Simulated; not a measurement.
# Ni4Si4Y3C3, PBE: a self-consistent calculation at fixed positions

Program: an electronic-structure code (development build), plane waves with its own PAW datasets. The cell is a known structure type with other elements put in, at an estimated volume. It was generated, and needn't be a real material.

## Input

Lengths are in Å, energies in eV and positions fractional. Keys for the starting density, mixing and convergence are left out.

```yaml
crystal:
  lattice:
    - [0.0, 3.762931, 0.0]
    - [3.762931, 0.0, 0.0]
    - [1.881466, 1.881466, -13.556398]
  atoms:
    - { symbol: Ni, position: [0.10105, 0.60105, 0.7979] }
    - { symbol: Ni, position: [0.60105, 0.10105, 0.7979] }
    - { symbol: Ni, position: [0.89895, 0.39895, 0.2021] }
    - { symbol: Ni, position: [0.39895, 0.89895, 0.2021] }
    - { symbol: Si, position: [0.1471, 0.1471, 0.7058] }
    - { symbol: Si, position: [0.8529, 0.8529, 0.2942] }
    - { symbol: Si, position: [0.5578, 0.5578, 0.8844] }
    - { symbol: Si, position: [0.4422, 0.4422, 0.1156] }
    - { symbol: "Y", position: [0.0, 0.0, 0.0] }
    - { symbol: C, position: [0.2037, 0.2037, 0.5926] }
    - { symbol: C, position: [0.7963, 0.7963, 0.4074] }
    - { symbol: C, position: [0.5, 0.5, 0.0] }
    - { symbol: "Y", position: [0.29935, 0.29935, 0.4013] }
    - { symbol: "Y", position: [0.70065, 0.70065, 0.5987] }
kpoints:
  mp_grid: { grid: [5, 5, 2], shift: [0.5, 0.5, 0.5] }
magnetization:
  spin_polarized: false
scf:
  occupations: { method: fermi_dirac }
  lower_state_search: "off"
hamiltonian:
  pseudopotentials: { kind: paw }
  xc: pbe
basis:
  ecutwfc: 420
```

## Result

- Free energy: -38204.2146 eV per cell, -2728.8725 eV per atom (its zero depends on the PAW datasets)
- Energy extrapolated to zero smearing: -38204.1214 eV per cell
- Valence electrons: 133
- k-points at the start of the run: 15
- Spin: not polarised

Electrons near each atom are the smooth valence density's integral over a sphere (radii in Å: Ni 1.38, Si 1.40, Y 1.40, C 1.06). The spheres may overlap, only waves up to 11 Å⁻¹ are summed, and the values aren't ionic charges.

| Atom | Electrons |
|---|---|
| Ni 1 | 18.26 |
| Ni 2 | 18.26 |
| Ni 3 | 18.26 |
| Ni 4 | 18.26 |
| Si 5 | 4.95 |
| Si 6 | 4.95 |
| Si 7 | 4.96 |
| Si 8 | 4.96 |
| Y 9 | 8.87 |
| C 10 | 4.08 |
| C 11 | 4.08 |
| C 12 | 4.51 |
| Y 13 | 8.84 |
| Y 14 | 8.84 |

Long-wave Fourier components of the smooth valence density, as its integral over the cell times exp(-iG·r), in electrons:

| h k l | d, Å | Re | Im |
|---|---|---|---|
| 0 0 1 | 13.556 | 15.3 | 0.00 |
| 0 0 2 | 6.778 | -38.7 | 0.00 |
| 0 0 3 | 4.519 | -32.6 | 0.00 |
| 0 1 0 | 3.727 | 0.10 | 0.00 |
| 0 1 1 | 3.727 | 0.10 | 0.00 |
| 1 0 0 | 3.727 | 0.10 | 0.00 |
| 1 0 1 | 3.727 | 0.10 | 0.00 |
| 0 1 2 | 3.474 | 4.32 | 0.00 |
| 0 1 -1 | 3.474 | 4.32 | 0.00 |
| 1 0 2 | 3.474 | 4.32 | 0.00 |
| 1 0 -1 | 3.474 | 4.32 | 0.00 |
| 0 0 4 | 3.389 | 14.5 | 0.00 |
| 0 1 3 | 3.091 | -2.52 | 0.00 |
| 0 1 -2 | 3.091 | -2.52 | 0.00 |

This state isn't known to be the ground state.
